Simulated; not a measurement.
# Fe2Nb2O8, a composed functional +U: a self-consistent calculation at fixed positions

Program: an electronic-structure code (development build), plane waves with its own PAW datasets. The cell is strained, with displaced atoms. It was generated, and needn't be a real material.

## Input

Lengths are in Å, energies in eV and positions fractional. Keys for the starting density, mixing and convergence are left out.

```yaml
crystal:
  lattice:
    - [5.15963, -0.022742, 0.096488]
    - [-0.025544, 5.636077, -0.007044]
    - [0.084603, -0.005803, 4.620742]
  atoms:
    - { symbol: Fe, position: [0.247823, 0.681597, 0.505077] }
    - { symbol: Fe, position: [0.744398, 0.331352, 0.497049] }
    - { symbol: Nb, position: [0.24721, 0.181131, 0.010334] }
    - { symbol: Nb, position: [0.757131, 0.821434, 0.003694] }
    - { symbol: O, position: [0.92261, 0.112441, 0.749826] }
    - { symbol: O, position: [0.584929, 0.110857, 0.228316] }
    - { symbol: O, position: [0.094531, 0.886152, 0.240989] }
    - { symbol: O, position: [0.413339, 0.898314, 0.773535] }
    - { symbol: O, position: [0.425135, 0.382424, 0.738661] }
    - { symbol: O, position: [0.081907, 0.383552, 0.270624] }
    - { symbol: O, position: [0.581886, 0.612247, 0.257671] }
    - { symbol: O, position: [0.915479, 0.610213, 0.727681] }
kpoints:
  mp_grid: { grid: [4, 3, 4], shift: [0.0, 0.0, 0.0] }
magnetization:
  spin_polarized: false
scf:
  occupations: { method: fermi_dirac }
  lower_state_search: "off"
hamiltonian:
  pseudopotentials: { kind: paw }
  xc: { exchange: slater, correlation: lda }
  hubbard:
    projectors: all-electron-ortho-atomic
    sites: [{ species: Fe, l: d, u_eff: 6.53 }]
basis:
  ecutwfc: 420
```

## Result

- Free energy: -22160.2075 eV per cell, -1846.6840 eV per atom (its zero depends on the PAW datasets)
- Energy extrapolated to zero smearing: -22160.0940 eV per cell
- Valence electrons: 106
- k-points at the start of the run: 26
- Spin: not polarised

Electrons near each atom are the smooth valence density's integral over a sphere (radii in Å: Fe 1.40, Nb 1.40, O 0.95). The spheres may overlap, only waves up to 11 Å⁻¹ are summed, and the values aren't ionic charges.

| Atom | Electrons |
|---|---|
| Fe 1 | 15.97 |
| Fe 2 | 16.03 |
| Nb 3 | 11.97 |
| Nb 4 | 11.82 |
| O 5 | 5.61 |
| O 6 | 5.65 |
| O 7 | 5.66 |
| O 8 | 5.63 |
| O 9 | 5.66 |
| O 10 | 5.70 |
| O 11 | 5.68 |
| O 12 | 5.67 |

Eigenvalues of the Hubbard occupation matrices (for one spin):

- Fe 1 3d: 0.18 0.18 0.87 0.98 0.98
- Fe 2 3d: 0.18 0.20 0.85 0.98 0.98

Long-wave Fourier components of the smooth valence density, as its integral over the cell times exp(-iG·r), in electrons:

| h k l | d, Å | Re | Im |
|---|---|---|---|
| 0 1 0 | 5.636 | -3.69 | -0.09 |
| 1 0 0 | 5.157 | 0.13 | -0.28 |
| 0 0 1 | 4.618 | -8.68 | -0.62 |
| 1 -1 0 | 3.821 | -7.67 | -2.42 |
| 1 1 0 | 3.788 | 7.99 | -0.76 |
| 0 1 -1 | 3.576 | 20.7 | -0.11 |
| 0 1 1 | 3.568 | 20.0 | -0.39 |
| 1 0 1 | 3.505 | -0.82 | -0.01 |
| 1 0 -1 | 3.379 | -0.86 | -0.34 |
| 1 -1 1 | 2.987 | 31.1 | 0.64 |
| 1 1 1 | 2.966 | -31.6 | 0.91 |
| 1 -1 -1 | 2.903 | 29.5 | 1.42 |
| 1 1 -1 | 2.893 | -29.7 | 0.09 |
| 0 2 0 | 2.818 | -15.2 | 1.14 |

This state isn't known to be the ground state.
